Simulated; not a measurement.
# Cs2SnCl6, PBE: a self-consistent calculation at fixed positions

Program: an electronic-structure code (development build), plane waves with its own PAW datasets. The cell is a known structure type with other elements put in, at an estimated volume. It was generated, and needn't be a real material.

## Input

Lengths are in Å, energies in eV and positions fractional. Keys for the starting density, mixing and convergence are left out.

```yaml
crystal:
  lattice:
    - [0.0, 5.134021, 5.134021]
    - [5.134021, 0.0, 5.134021]
    - [5.134021, 5.134021, 0.0]
  atoms:
    - { symbol: Cs, position: [0.25, 0.25, 0.25] }
    - { symbol: Cs, position: [0.75, 0.75, 0.75] }
    - { symbol: Sn, position: [0.0, 0.0, 0.0] }
    - { symbol: Cl, position: [0.77, 0.23, 0.23] }
    - { symbol: Cl, position: [0.23, 0.77, 0.23] }
    - { symbol: Cl, position: [0.23, 0.77, 0.77] }
    - { symbol: Cl, position: [0.77, 0.23, 0.77] }
    - { symbol: Cl, position: [0.23, 0.23, 0.77] }
    - { symbol: Cl, position: [0.77, 0.77, 0.23] }
kpoints:
  mp_grid: { grid: [3, 3, 3], shift: [0.0, 0.0, 0.0] }
magnetization:
  spin_polarized: false
scf:
  occupations: { method: fermi_dirac }
  lower_state_search: "off"
hamiltonian:
  pseudopotentials: { kind: paw }
  xc: pbe
basis:
  ecutwfc: 420
```

## Result

- Free energy: -23855.9189 eV per cell, -2650.6577 eV per atom (its zero depends on the PAW datasets)
- Energy extrapolated to zero smearing: -23855.9189 eV per cell
- Valence electrons: 74
- k-points at the start of the run: 4
- Spin: not polarised

Electrons near each atom are the smooth valence density's integral over a sphere (radii in Å: Cs 1.40, Sn 1.40, Cl 1.28). The spheres may overlap, only waves up to 11 Å⁻¹ are summed, and the values aren't ionic charges.

| Atom | Electrons |
|---|---|
| Cs 1 | 6.69 |
| Cs 2 | 6.69 |
| Sn 3 | 12.57 |
| Cl 4 | 6.28 |
| Cl 5 | 6.28 |
| Cl 6 | 6.28 |
| Cl 7 | 6.28 |
| Cl 8 | 6.28 |
| Cl 9 | 6.28 |

Long-wave Fourier components of the smooth valence density, as its integral over the cell times exp(-iG·r), in electrons:

| h k l | d, Å | Re | Im |
|---|---|---|---|
| 0 1 0 | 5.928 | 16.1 | 0.00 |
| 1 0 0 | 5.928 | 16.1 | 0.00 |
| 1 1 1 | 5.928 | 16.1 | 0.00 |
| 0 0 1 | 5.928 | 16.1 | 0.00 |
| 0 1 1 | 5.134 | 10.7 | 0.00 |
| 1 0 1 | 5.134 | 10.7 | 0.00 |
| 1 1 0 | 5.134 | 10.7 | 0.00 |
| 1 -1 0 | 3.630 | 9.18 | 0.00 |
| 1 2 1 | 3.630 | 9.18 | 0.00 |
| 2 1 1 | 3.630 | 9.18 | 0.00 |
| 0 1 -1 | 3.630 | 9.18 | 0.00 |
| 1 0 -1 | 3.630 | 9.18 | 0.00 |
| 1 1 2 | 3.630 | 9.18 | 0.00 |
| 0 2 1 | 3.096 | 7.35 | 0.00 |

This state isn't known to be the ground state.
